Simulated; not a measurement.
# O8H4In4, r2SCAN: a self-consistent calculation at fixed positions

Program: an electronic-structure code (development build), plane waves with its own PAW datasets. The cell is a known structure type with other elements put in, at an estimated volume, with no exact symmetry. It was generated, and needn't be a real material.

## Input

Lengths are in Å, energies in eV and positions fractional. Keys for the starting density, mixing and convergence are left out.

```yaml
crystal:
  lattice:
    - [4.84772328, 0.00035107, -0.05345857]
    - [0.00076115, 10.61200275, -0.03177828]
    - [-0.03510994, -0.00963891, 3.12564787]
  atoms:
    - { symbol: O, position: [0.701972, 0.191839, 0.262799] }
    - { symbol: O, position: [0.277832, 0.802992, 0.759649] }
    - { symbol: O, position: [0.224837, 0.314969, 0.754894] }
    - { symbol: O, position: [0.799071, 0.69793, 0.255705] }
    - { symbol: H, position: [0.415168, 0.085657, 0.251912] }
    - { symbol: H, position: [0.603357, 0.913574, 0.757648] }
    - { symbol: H, position: [0.91219, 0.417563, 0.741604] }
    - { symbol: H, position: [0.107747, 0.58275, 0.259223] }
    - { symbol: In, position: [0.033283, 0.853755, 0.269157] }
    - { symbol: In, position: [0.960866, 0.150762, 0.74655] }
    - { symbol: In, position: [0.564914, 0.641109, 0.754917] }
    - { symbol: In, position: [0.439363, 0.357458, 0.25598] }
    - { symbol: O, position: [0.190502, 0.04664, 0.25289] }
    - { symbol: O, position: [0.819526, 0.945114, 0.743605] }
    - { symbol: O, position: [0.704092, 0.444991, 0.733651] }
    - { symbol: O, position: [0.284703, 0.554922, 0.208871] }
kpoints:
  mp_grid: { grid: [4, 2, 6], shift: [0.0, 0.5, 0.0] }
magnetization:
  spin_polarized: false
scf:
  occupations: { method: gaussian, width: 0.0541 }
  lower_state_search: "off"
hamiltonian:
  pseudopotentials: { kind: paw }
  xc: r2scan
basis:
  ecutwfc: 500
```

## Result

- Free energy: -27061.4575 eV per cell, -1691.3411 eV per atom (its zero depends on the PAW datasets)
- Energy extrapolated to zero smearing: -27061.4575 eV per cell
- Valence electrons: 104
- k-points at the start of the run: 24
- Spin: not polarised

Electrons near each atom are the smooth valence density's integral over a sphere (radii in Å: O 0.95, H 0.66, In 1.40). The spheres may overlap, only waves up to 11 Å⁻¹ are summed, and the values aren't ionic charges.

| Atom | Electrons |
|---|---|
| O 1 | 5.77 |
| O 2 | 5.77 |
| O 3 | 5.87 |
| O 4 | 5.84 |
| H 5 | 0.67 |
| H 6 | 0.76 |
| H 7 | 0.85 |
| H 8 | 1.17 |
| In 9 | 12.05 |
| In 10 | 11.74 |
| In 11 | 11.76 |
| In 12 | 12.04 |
| O 13 | 5.78 |
| O 14 | 5.86 |
| O 15 | 5.86 |
| O 16 | 5.96 |

Long-wave Fourier components of the smooth valence density, as the integral over the cell of the density times exp(-iG·r), in electrons:

| h k l | d, Å | Re | Im |
|---|---|---|---|
| 0 1 0 | 10.612 | -0.90 | 0.32 |
| 0 2 0 | 5.306 | -8.39 | 1.01 |
| 1 0 0 | 4.847 | 2.51 | -0.04 |
| 1 1 0 | 4.409 | 23.5 | 2.30 |
| 1 -1 0 | 4.409 | 26.9 | -1.20 |
| 1 2 0 | 3.579 | 9.93 | -0.30 |
| 1 -2 0 | 3.579 | -10.4 | -1.14 |
| 0 3 0 | 3.537 | -0.08 | -0.17 |
| 0 0 1 | 3.125 | -0.86 | 0.18 |
| 0 1 -1 | 3.003 | -1.99 | 1.49 |
| 0 1 1 | 2.993 | -1.00 | -0.17 |
| 1 3 0 | 2.857 | -19.6 | -0.95 |
| 1 -3 0 | 2.857 | -17.4 | -1.74 |
| 0 2 -1 | 2.700 | -2.95 | -1.35 |

This state isn't known to be the ground state.
